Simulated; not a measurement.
# AuTl2Si4Al6, a composed functional: a self-consistent calculation at fixed positions

Program: an electronic-structure code (development build), plane waves with its own PAW datasets. The cell is a known structure type with other elements put in, then strained and with its atoms displaced. It was generated, and needn't be a real material.

## Input

Lengths are in Å, energies in eV and positions fractional. Keys for the starting density, mixing and convergence are left out.

```yaml
crystal:
  lattice:
    - [4.180793, -0.001439, -0.008883]
    - [-2.091642, 3.588492, -0.038186]
    - [-2.126694, 0.997813, 16.839378]
  atoms:
    - { symbol: Au, position: [0.988291, 0.972104, 0.996952] }
    - { symbol: Tl, position: [0.411576, 0.544387, 0.304675] }
    - { symbol: Tl, position: [0.565915, 0.43944, 0.699846] }
    - { symbol: Si, position: [0.150791, 0.882272, 0.408684] }
    - { symbol: Si, position: [0.861767, 0.119706, 0.597926] }
    - { symbol: Si, position: [0.738749, 0.27606, 0.197793] }
    - { symbol: Si, position: [0.262287, 0.760225, 0.800184] }
    - { symbol: Al, position: [0.810858, 0.19288, 0.438209] }
    - { symbol: Al, position: [0.188663, 0.82369, 0.561153] }
    - { symbol: Al, position: [0.694334, 0.337875, 0.047739] }
    - { symbol: Al, position: [0.346766, 0.70843, 0.952822] }
    - { symbol: Al, position: [0.068623, 0.956974, 0.151864] }
    - { symbol: Al, position: [0.936365, 0.048618, 0.847457] }
kpoints:
  mp_grid: { grid: [5, 5, 1], shift: [0.0, 0.0, 0.0] }
magnetization:
  spin_polarized: false
scf:
  occupations: { method: cold, width: 0.0135 }
  lower_state_search: "off"
hamiltonian:
  pseudopotentials: { kind: paw }
  xc: { exchange: { rpbe: 0.21, slater: 0.79 }, correlation: pbe }
basis:
  ecutwfc: 420
```

## Result

- Free energy: -40591.7812 eV per cell, -3122.4447 eV per atom (its zero depends on the PAW datasets)
- Energy extrapolated to zero smearing: -40591.7811 eV per cell
- Valence electrons: 79
- k-points at the start of the run: 13
- Spin: not polarised

Electrons near each atom are the smooth valence density's integral over a sphere (radii in Å: Au 1.40, Tl 1.40, Si 1.40, Al 1.40). The spheres may overlap, only waves up to 11 Å⁻¹ are summed, and the values aren't ionic charges.

| Atom | Electrons |
|---|---|
| Au 1 | 18.34 |
| Tl 2 | 11.30 |
| Tl 3 | 11.31 |
| Si 4 | 3.42 |
| Si 5 | 3.36 |
| Si 6 | 3.34 |
| Si 7 | 3.34 |
| Al 8 | 2.17 |
| Al 9 | 2.17 |
| Al 10 | 2.36 |
| Al 11 | 2.41 |
| Al 12 | 2.16 |
| Al 13 | 2.20 |

Long-wave Fourier components of the smooth valence density, as its integral over the cell times exp(-iG·r), in electrons:

| h k l | d, Å | Re | Im |
|---|---|---|---|
| 0 0 1 | 16.846 | 9.98 | 0.61 |
| 0 0 2 | 8.423 | 2.01 | 1.03 |
| 0 0 3 | 5.615 | 27.8 | 0.00 |
| 0 0 4 | 4.211 | 16.3 | 1.13 |
| 1 -1 -1 | 3.602 | 1.55 | -2.21 |
| 1 0 0 | 3.598 | 2.16 | -0.01 |
| 0 1 0 | 3.584 | 1.70 | 1.64 |
| 1 0 -1 | 3.583 | 20.8 | 1.93 |
| 1 -1 0 | 3.581 | 20.0 | -1.60 |
| 0 1 1 | 3.540 | 18.1 | 3.51 |
| 0 1 -1 | 3.472 | 13.0 | 1.68 |
| 1 -1 -2 | 3.466 | 11.5 | -1.68 |
| 1 0 1 | 3.458 | 10.5 | 1.33 |
| 1 0 -2 | 3.417 | 16.4 | 1.30 |

This state isn't known to be the ground state.
